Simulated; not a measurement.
# Ba3V2O8, r2SCAN: a self-consistent calculation at fixed positions

Program: an electronic-structure code (development build), plane waves with its own PAW datasets. The cell is strained, with displaced atoms. It was generated, and needn't be a real material.

## Input

Lengths are in Å, energies in eV and positions fractional. Keys for the starting density, mixing and convergence are left out.

```yaml
crystal:
  lattice:
    - [2.78400236, 1.63630006, 6.8958196]
    - [-2.92479972, 1.73217291, 6.93062462]
    - [0.01262966, -3.18040568, 6.86899309]
  atoms:
    - { symbol: Ba, position: [0.00578586, 3.989e-05, 0.99555517] }
    - { symbol: Ba, position: [0.7988048, 0.7890872, 0.81128388] }
    - { symbol: Ba, position: [0.20057012, 0.20959931, 0.18683733] }
    - { symbol: V, position: [0.58617116, 0.60616257, 0.59492451] }
    - { symbol: V, position: [0.41818387, 0.40982922, 0.40297678] }
    - { symbol: O, position: [0.67456141, 0.6624388, 0.66649191] }
    - { symbol: O, position: [0.35363651, 0.32476349, 0.32515824] }
    - { symbol: O, position: [0.72896717, 0.25480411, 0.71664076] }
    - { symbol: O, position: [0.72767872, 0.71678724, 0.2592654] }
    - { symbol: O, position: [0.26641544, 0.72398287, 0.71334155] }
    - { symbol: O, position: [0.28157879, 0.74808009, 0.26664491] }
    - { symbol: O, position: [0.7387633, 0.27705214, 0.28228149] }
    - { symbol: O, position: [0.28131781, 0.27009411, 0.75163511] }
kpoints:
  mp_grid: { grid: [4, 4, 4], shift: [0.5, 0.0, 0.0] }
magnetization:
  spin_polarized: false
scf:
  occupations: { method: gaussian, width: 0.0894 }
  lower_state_search: "off"
hamiltonian:
  pseudopotentials: { kind: paw }
  xc: r2scan
basis:
  ecutwfc: 500
```

## Result

- Free energy: -28292.0699 eV per cell, -2176.3131 eV per atom (its zero depends on the PAW datasets)
- Energy extrapolated to zero smearing: -28292.0699 eV per cell
- Valence electrons: 104
- k-points at the start of the run: 32
- Spin: not polarised

Electrons near each atom are the smooth valence density's integral over a sphere (radii in Å: Ba 1.40, V 1.40, O 0.95). The spheres may overlap, only waves up to 11 Å⁻¹ are summed, and the values aren't ionic charges.

| Atom | Electrons |
|---|---|
| Ba 1 | 7.38 |
| Ba 2 | 7.39 |
| Ba 3 | 7.39 |
| V 4 | 17.19 |
| V 5 | 16.87 |
| O 6 | 6.02 |
| O 7 | 5.87 |
| O 8 | 5.77 |
| O 9 | 5.90 |
| O 10 | 6.00 |
| O 11 | 5.84 |
| O 12 | 6.01 |
| O 13 | 5.85 |

Long-wave Fourier components of the smooth valence density, as the integral over the cell of the density times exp(-iG·r), in electrons:

| h k l | d, Å | Re | Im |
|---|---|---|---|
| 1 1 1 | 6.897 | 0.38 | -0.61 |
| 0 1 0 | 4.878 | -16.9 | 0.53 |
| 1 0 0 | 4.721 | -18.5 | 0.67 |
| 0 0 1 | 4.714 | -15.8 | -0.14 |
| 1 0 1 | 4.464 | 11.4 | -0.75 |
| 1 1 0 | 4.431 | 10.5 | -1.33 |
| 0 1 1 | 4.394 | 9.28 | -0.16 |
| 1 2 1 | 3.629 | -18.2 | 1.24 |
| 2 1 1 | 3.536 | -17.9 | 1.68 |
| 1 1 2 | 3.512 | -19.0 | -0.46 |
| 2 2 2 | 3.449 | -24.1 | 1.72 |
| 2 2 1 | 3.179 | 21.4 | -1.49 |
| 2 1 2 | 3.157 | 20.5 | -0.04 |
| 1 2 2 | 3.150 | 20.6 | -1.76 |

This state isn't known to be the ground state.
